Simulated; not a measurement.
# SnF4CuZn, r2SCAN: a self-consistent calculation at fixed positions

Program: an electronic-structure code (development build), plane waves with its own PAW datasets. The cell is a crystal's, with a point defect. It was generated, and needn't be a real material.

## Input

Lengths are in Å, energies in eV and positions fractional. Keys for the starting density, mixing and convergence are left out.

```yaml
crystal:
  lattice:
    - [-0.191817, 5.051574, -0.103395]
    - [4.937148, -0.191817, -0.049723]
    - [2.42222, 2.532923, -5.277285]
  atoms:
    - { symbol: Sn, position: [0.543587, 0.542094, 0.983385] }
    - { symbol: F, position: [0.627954, 0.637504, 0.271059] }
    - { symbol: F, position: [0.393395, 0.867713, 0.756013] }
    - { symbol: F, position: [0.099979, 0.069347, 0.265523] }
    - { symbol: F, position: [0.901705, 0.349021, 0.722599] }
    - { symbol: Cu, position: [0.734732, 0.245234, 0.505818] }
    - { symbol: Zn, position: [0.022435, 0.996996, 0.993648] }
kpoints:
  mp_grid: { grid: [4, 4, 4], shift: [0.0, 0.0, 0.5] }
magnetization:
  spin_polarized: false
scf:
  occupations: { method: gaussian, width: 0.0129 }
  lower_state_search: "off"
hamiltonian:
  pseudopotentials: { kind: paw }
  xc: r2scan
basis:
  ecutwfc: 500
```

## Result

- Free energy: -19232.8781 eV per cell, -2747.5540 eV per atom (its zero depends on the PAW datasets)
- Energy extrapolated to zero smearing: -19232.8778 eV per cell
- Valence electrons: 73
- k-points at the start of the run: 32
- Spin: not polarised

Electrons near each atom are the smooth valence density's integral over a sphere (radii in Å: Sn 1.40, F 0.96, Cu 1.40, Zn 1.40). The spheres may overlap, only waves up to 11 Å⁻¹ are summed, and the values aren't ionic charges.

| Atom | Electrons |
|---|---|
| Sn 1 | 11.98 |
| F 2 | 6.70 |
| F 3 | 6.73 |
| F 4 | 6.67 |
| F 5 | 6.68 |
| Cu 6 | 18.25 |
| Zn 7 | 10.96 |

Long-wave Fourier components of the smooth valence density, as its integral over the cell times exp(-iG·r), in electrons:

| h k l | d, Å | Re | Im |
|---|---|---|---|
| 0 0 1 | 5.197 | 1.75 | 2.19 |
| 1 0 1 | 4.608 | 0.57 | -17.4 |
| 0 1 1 | 4.489 | 2.97 | 18.4 |
| 1 0 0 | 4.461 | -0.83 | 18.5 |
| 0 1 0 | 4.414 | 2.52 | -12.0 |
| 1 -1 0 | 3.666 | 2.99 | -0.50 |
| 1 1 1 | 3.393 | 1.97 | -6.42 |
| 1 -1 1 | 3.015 | 27.2 | -21.5 |
| 1 -1 -1 | 2.976 | 33.5 | 19.9 |
| 1 0 2 | 2.911 | 0.26 | 12.2 |
| 1 1 2 | 2.899 | 29.2 | 18.5 |
| 0 1 2 | 2.863 | -4.80 | -13.2 |
| 0 1 -1 | 2.805 | -1.46 | 18.1 |
| 1 0 -1 | 2.801 | 0.96 | -12.9 |

This state isn't known to be the ground state.
